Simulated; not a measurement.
# Tl2CrGeSe4, PBE: a self-consistent calculation at fixed positions

Program: an electronic-structure code (development build), plane waves with its own PAW datasets. The cell is a known structure type with other elements put in, at an estimated volume. It was generated, and needn't be a real material.

## Input

Lengths are in Å, energies in eV and positions fractional. Keys for the starting density, mixing and convergence are left out.

```yaml
crystal:
  lattice:
    - [-3.997041, 3.997041, 3.313656]
    - [3.997041, -3.997041, 3.313656]
    - [3.997041, 3.997041, -3.313656]
  atoms:
    - { symbol: Tl, position: [0.5, 0.0, 0.5] }
    - { symbol: Tl, position: [0.0, 0.5, 0.5] }
    - { symbol: Cr, position: [0.5, 0.5, 0.0] }
    - { symbol: Ge, position: [0.0, 0.0, 0.0] }
    - { symbol: Se, position: [0.40448, 0.40448, 0.34576] }
    - { symbol: Se, position: [0.59552, 0.94128, 0.0] }
    - { symbol: Se, position: [0.05872, 0.05872, 0.65424] }
    - { symbol: Se, position: [0.94128, 0.59552, 0.0] }
kpoints:
  mp_grid: { grid: [4, 4, 3], shift: [0.0, 0.0, 0.5] }
magnetization:
  spin_polarized: false
scf:
  occupations: { method: fermi_dirac }
  lower_state_search: "off"
hamiltonian:
  pseudopotentials: { kind: paw }
  xc: pbe
basis:
  ecutwfc: 420
```

## Result

- Free energy: -52437.8923 eV per cell, -6554.7365 eV per atom (its zero depends on the PAW datasets)
- Energy extrapolated to zero smearing: -52437.7313 eV per cell
- Valence electrons: 118
- k-points at the start of the run: 17
- Spin: not polarised

Electrons near each atom are the smooth valence density's integral over a sphere (radii in Å: Tl 1.40, Cr 1.40, Ge 1.40, Se 1.40). The spheres may overlap, only waves up to 11 Å⁻¹ are summed, and the values aren't ionic charges.

| Atom | Electrons |
|---|---|
| Tl 1 | 11.13 |
| Tl 2 | 11.13 |
| Cr 3 | 12.89 |
| Ge 4 | 12.89 |
| Se 5 | 14.93 |
| Se 6 | 14.93 |
| Se 7 | 14.93 |
| Se 8 | 14.93 |

Long-wave Fourier components of the smooth valence density, as its integral over the cell times exp(-iG·r), in electrons:

| h k l | d, Å | Re | Im |
|---|---|---|---|
| 0 0 1 | 5.653 | 15.6 | 0.00 |
| 1 -1 0 | 5.653 | 15.6 | 0.00 |
| 0 1 0 | 5.102 | 2.99 | 0.00 |
| 0 1 -1 | 5.102 | 2.99 | 0.00 |
| 1 0 0 | 5.102 | 2.99 | 0.00 |
| 1 0 -1 | 5.102 | 2.99 | 0.00 |
| 1 -1 1 | 3.997 | 10.9 | 0.00 |
| 1 -1 -1 | 3.997 | 10.9 | 0.00 |
| 1 1 -1 | 3.314 | -9.86 | 0.00 |
| 1 0 1 | 3.146 | -1.13 | 32.5 |
| 0 1 1 | 3.146 | -1.13 | 32.5 |
| 0 1 -2 | 3.146 | -1.13 | 32.5 |
| 1 0 -2 | 3.146 | -1.13 | 32.5 |
| 1 -2 0 | 3.146 | -1.13 | 32.5 |

This state isn't known to be the ground state.
